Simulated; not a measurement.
# LiBNa3, revPBE: a self-consistent calculation at fixed positions

Program: an electronic-structure code (development build), plane waves with its own PAW datasets. The cell is a known structure type with other elements put in, then strained and with its atoms displaced. It was generated, and needn't be a real material.

## Input

Lengths are in Å, energies in eV and positions fractional. Keys for the starting density, mixing and convergence are left out.

```yaml
crystal:
  lattice:
    - [4.27789, 0.000654, 0.061302]
    - [0.000654, 4.498525, 0.104824]
    - [0.061302, 0.104824, 4.353599]
  atoms:
    - { symbol: Li, position: [0.008153, 0.960429, 0.965359] }
    - { symbol: B, position: [0.467043, 0.48648, 0.476772] }
    - { symbol: Na, position: [0.958092, 0.495317, 0.500757] }
    - { symbol: Na, position: [0.520469, 0.982617, 0.449247] }
    - { symbol: Na, position: [0.518584, 0.464356, 0.001286] }
kpoints:
  mp_grid: { grid: [4, 4, 4], shift: [0.0, 0.0, 0.0] }
magnetization:
  spin_polarized: false
scf:
  occupations: { method: fermi_dirac, width: 0.0755 }
  lower_state_search: "off"
hamiltonian:
  pseudopotentials: { kind: paw }
  xc: revpbe
basis:
  ecutwfc: 420
```

## Result

- Free energy: -4820.7740 eV per cell, -964.1548 eV per atom (its zero depends on the PAW datasets)
- Energy extrapolated to zero smearing: -4820.7560 eV per cell
- Valence electrons: 33
- k-points at the start of the run: 36
- Spin: not polarised

Electrons near each atom are the smooth valence density's integral over a sphere (radii in Å: Li 1.40, B 1.15, Na 1.40). The spheres may overlap, only waves up to 11 Å⁻¹ are summed, and the values aren't ionic charges.

| Atom | Electrons |
|---|---|
| Li 1 | 2.46 |
| B 2 | 2.56 |
| Na 3 | 8.78 |
| Na 4 | 8.66 |
| Na 5 | 8.74 |

Long-wave Fourier components of the smooth valence density, as its integral over the cell times exp(-iG·r), in electrons:

| h k l | d, Å | Re | Im |
|---|---|---|---|
| 0 1 0 | 4.495 | -7.62 | -0.73 |
| 0 0 1 | 4.349 | -7.29 | -2.25 |
| 1 0 0 | 4.277 | -7.70 | 3.20 |
| 0 1 1 | 3.202 | -2.86 | -2.90 |
| 1 -1 0 | 3.099 | -3.53 | -2.58 |
| 1 1 0 | 3.097 | -3.27 | -0.33 |
| 1 0 1 | 3.093 | -3.35 | 1.18 |
| 0 1 -1 | 3.054 | -3.15 | 0.05 |
| 1 0 -1 | 3.007 | -3.87 | -4.30 |
| 1 1 1 | 2.589 | 18.7 | 4.48 |
| 1 -1 -1 | 2.538 | 17.5 | -4.56 |
| 1 -1 1 | 2.510 | 18.5 | -0.56 |
| 1 1 -1 | 2.462 | 18.3 | 0.33 |
| 0 2 0 | 2.247 | 18.5 | 4.92 |

This state isn't known to be the ground state.
